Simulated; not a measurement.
# O6B2Er2, r2SCAN: a self-consistent calculation at fixed positions

Program: an electronic-structure code (development build), plane waves with its own PAW datasets. The cell is a known structure type with other elements put in, at an estimated volume. It was generated, and needn't be a real material.

## Input

Lengths are in Å, energies in eV and positions fractional. Keys for the starting density, mixing and convergence are left out.

```yaml
crystal:
  lattice:
    - [2.015163, 3.490363, 0.0]
    - [-2.015163, 3.490363, 0.0]
    - [0.0, 0.0, 8.414384]
  atoms:
    - { symbol: O, position: [0.148, 0.148, 0.25] }
    - { symbol: O, position: [0.852, 0.296, 0.75] }
    - { symbol: O, position: [0.704, 0.148, 0.25] }
    - { symbol: O, position: [0.852, 0.852, 0.75] }
    - { symbol: O, position: [0.148, 0.704, 0.25] }
    - { symbol: O, position: [0.296, 0.852, 0.75] }
    - { symbol: B, position: [0.3333, 0.3334, 0.25] }
    - { symbol: B, position: [0.6666, 0.6667, 0.75] }
    - { symbol: Er, position: [0.0, 0.0, 0.0] }
    - { symbol: Er, position: [0.0, 0.0, 0.5] }
kpoints:
  mp_grid: { grid: [5, 5, 2], shift: [0.0, 0.0, 0.0] }
magnetization:
  spin_polarized: false
scf:
  occupations: { method: gaussian, width: 0.1921 }
  lower_state_search: standard
hamiltonian:
  pseudopotentials: { kind: paw }
  xc: r2scan
basis:
  ecutwfc: 500
```

## Result

- Free energy: -27910.6757 eV per cell, -2791.0676 eV per atom (its zero depends on the PAW datasets)
- Energy extrapolated to zero smearing: -27910.4178 eV per cell
- Valence electrons: 86
- k-points at the start of the run: 18
- Spin: not polarised

Electrons near each atom are the smooth valence density's integral over a sphere (radii in Å: O 0.95, B 1.15, Er 1.40). The spheres may overlap, only waves up to 11 Å⁻¹ are summed, and the values aren't ionic charges.

| Atom | Electrons |
|---|---|
| O 1 | 6.01 |
| O 2 | 6.01 |
| O 3 | 6.01 |
| O 4 | 6.01 |
| O 5 | 6.01 |
| O 6 | 6.01 |
| B 7 | 6.59 |
| B 8 | 6.59 |
| Er 9 | 20.05 |
| Er 10 | 20.05 |

Long-wave Fourier components of the smooth valence density, as its integral over the cell times exp(-iG·r), in electrons:

| h k l | d, Å | Re | Im |
|---|---|---|---|
| 0 0 2 | 4.207 | -0.92 | 0.00 |
| 0 1 0 | 3.490 | 39.1 | 0.00 |
| 1 0 0 | 3.490 | 39.1 | 0.00 |
| 1 1 0 | 3.490 | 39.1 | 0.00 |
| 0 1 1 | 3.224 | -8.44 | 0.00 |
| 0 1 -1 | 3.224 | 8.44 | 0.00 |
| 1 0 1 | 3.224 | -8.44 | 0.00 |
| 1 0 -1 | 3.224 | 8.44 | 0.00 |
| 1 1 1 | 3.224 | 8.45 | 0.00 |
| 1 1 -1 | 3.224 | -8.45 | 0.00 |
| 0 1 2 | 2.686 | 20.8 | 0.00 |
| 0 1 -2 | 2.686 | 20.8 | 0.00 |
| 1 0 2 | 2.686 | 20.8 | 0.00 |
| 1 0 -2 | 2.686 | 20.8 | 0.00 |

This state isn't known to be the ground state.
